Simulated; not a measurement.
# H, PBE: a self-consistent calculation at fixed positions

Program: an electronic-structure code (development build), plane waves with its own PAW datasets. The cell is a known structure type with other elements put in, then strained and with its atoms displaced. It was generated, and needn't be a real material.

## Input

Lengths are in Å, energies in eV and positions fractional. Keys for the starting density, mixing and convergence are left out.

```yaml
crystal:
  lattice:
    - [-1.167572, 1.171355, 1.169896]
    - [1.173817, -1.180639, 1.185425]
    - [1.166006, 1.179073, -1.179181]
  atoms:
    - { symbol: H, position: [0.123755, 0.022774, 0.003773] }
kpoints:
  mp_grid: { grid: [10, 10, 10], shift: [0.0, 0.5, 0.0] }
magnetization:
  spin_polarized: false
scf:
  occupations: { method: fermi_dirac, width: 0.0334 }
  lower_state_search: "off"
hamiltonian:
  pseudopotentials: { kind: paw }
  xc: pbe
basis:
  ecutwfc: 420
```

## Result

- Free energy: -14.1915 eV per cell, -14.1915 eV per atom (its zero depends on the PAW datasets)
- Energy extrapolated to zero smearing: -14.1912 eV per cell
- Valence electrons: 1
- k-points at the start of the run: 500
- Spin: not polarised

Electrons near each atom are the smooth valence density's integral over a sphere (radii in Å: H 0.66). The spheres may overlap, only waves up to 11 Å⁻¹ are summed, and the values aren't ionic charges.

| Atom | Electrons |
|---|---|
| H 1 | 0.41 |

Long-wave Fourier components of the smooth valence density, as its integral over the cell times exp(-iG·r), in electrons:

| h k l | d, Å | Re | Im |
|---|---|---|---|
| 0 1 -1 | 1.670 | 0.20 | -0.02 |
| 0 1 0 | 1.664 | 0.19 | -0.03 |
| 1 -1 0 | 1.659 | 0.16 | -0.12 |
| 1 0 0 | 1.657 | 0.14 | -0.14 |
| 0 0 1 | 1.657 | 0.19 | 0.00 |
| 1 0 -1 | 1.655 | 0.14 | -0.13 |
| 1 1 -1 | 1.178 | 0.05 | -0.07 |
| 1 -1 1 | 1.175 | 0.07 | -0.05 |
| 1 -1 -1 | 1.170 | 0.07 | -0.05 |
| 0 2 -1 | 0.965 | 0.05 | -0.01 |
| 1 -2 1 | 0.963 | 0.04 | -0.02 |
| 1 1 -2 | 0.961 | 0.03 | -0.04 |
| 0 1 -2 | 0.960 | 0.05 | 0.00 |
| 1 -2 0 | 0.960 | 0.04 | -0.02 |

This state isn't known to be the ground state.
